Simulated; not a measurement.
# Tb2Ru6B4, r2SCAN: a self-consistent calculation at fixed positions

Program: an electronic-structure code (development build), plane waves with its own PAW datasets. The cell matches entry 1510821 of the Crystallography Open Database, at 1.044 times its volume per atom.

## Input

Lengths are in Å, energies in eV and positions fractional. Keys for the starting density, mixing and convergence are left out.

```yaml
crystal:
  lattice:
    - [11.1492339, 0.0, 0.0]
    - [-2.78730848, 4.82776031, 0.0]
    - [0.0, 0.0, 3.05361183]
  atoms:
    - { symbol: Tb, position: [0.0, 0.0, 0.0] }
    - { symbol: Tb, position: [0.5, 0.0, 0.0] }
    - { symbol: Ru, position: [0.25, 0.0, 0.5] }
    - { symbol: Ru, position: [0.75, 0.0, 0.5] }
    - { symbol: Ru, position: [0.25, 0.5, 0.5] }
    - { symbol: Ru, position: [0.75, 0.5, 0.5] }
    - { symbol: Ru, position: [0.0, 0.5, 0.5] }
    - { symbol: Ru, position: [0.5, 0.5, 0.5] }
    - { symbol: B, position: [0.16665, 0.6667, 0.0] }
    - { symbol: B, position: [0.66665, 0.6667, 0.0] }
    - { symbol: B, position: [0.3333, 0.3333, 0.0] }
    - { symbol: B, position: [0.8333, 0.3333, 0.0] }
kpoints:
  mp_grid: { grid: [2, 4, 6], shift: [0.5, 0.0, 0.5] }
magnetization:
  spin_polarized: true
scf:
  occupations: { method: fermi_dirac }
hamiltonian:
  pseudopotentials: { kind: paw }
  xc: r2scan
basis:
  ecutwfc: 500
```

## Result

- Free energy: -55890.2718 eV per cell, -4657.5226 eV per atom (its zero depends on the PAW datasets)
- Energy extrapolated to zero smearing: -55890.1148 eV per cell
- Valence electrons: 146
- k-points at the start of the run: 24 (the crystal's symmetry wasn't imposed)
- Spin: collinear
- Total spin moment of the cell: about 10.7 μB

Electrons near each atom are the smooth valence density's integral over a sphere (radii in Å: Tb 1.40, Ru 1.40, B 1.15). The spheres may overlap, only waves up to 11 Å⁻¹ are summed, and the values aren't ionic charges. The spin moments are the program's own, from other spheres that don't overlap.

| Atom | Electrons | Spin moment, μB |
|---|---|---|
| Tb 1 | 16.75 | 6.11 |
| Tb 2 | 16.75 | 6.11 |
| Ru 3 | 15.43 | -0.24 |
| Ru 4 | 15.43 | -0.24 |
| Ru 5 | 15.43 | -0.24 |
| Ru 6 | 15.43 | -0.24 |
| Ru 7 | 15.43 | -0.26 |
| Ru 8 | 15.43 | -0.26 |
| B 9 | 3.05 | 0.00 |
| B 10 | 3.05 | 0.00 |
| B 11 | 3.05 | 0.00 |
| B 12 | 3.05 | 0.00 |

Long-wave Fourier components of the smooth valence density, as its integral over the cell times exp(-iG·r), in electrons:

| h k l | d, Å | Re | Im |
|---|---|---|---|
| 0 1 0 | 4.828 | -0.18 | 0.00 |
| 2 -1 0 | 4.828 | -0.18 | 0.00 |
| 2 0 0 | 4.828 | -0.18 | 0.00 |
| 0 0 1 | 3.054 | -30.0 | 0.00 |
| 2 -2 0 | 2.787 | 8.07 | 0.00 |
| 2 1 0 | 2.787 | 8.07 | 0.00 |
| 4 -1 0 | 2.787 | 8.07 | 0.00 |
| 0 1 1 | 2.581 | 34.6 | 0.00 |
| 0 1 -1 | 2.581 | 34.6 | 0.00 |
| 2 -1 1 | 2.581 | 34.6 | 0.00 |
| 2 -1 -1 | 2.581 | 34.6 | 0.00 |
| 2 0 1 | 2.581 | 34.6 | 0.00 |
| 2 0 -1 | 2.581 | 34.6 | 0.00 |
| 0 2 0 | 2.414 | 62.5 | 0.00 |

This state isn't known to be the ground state. An open f shell has many self-consistent states, and a run often ends in a higher one.
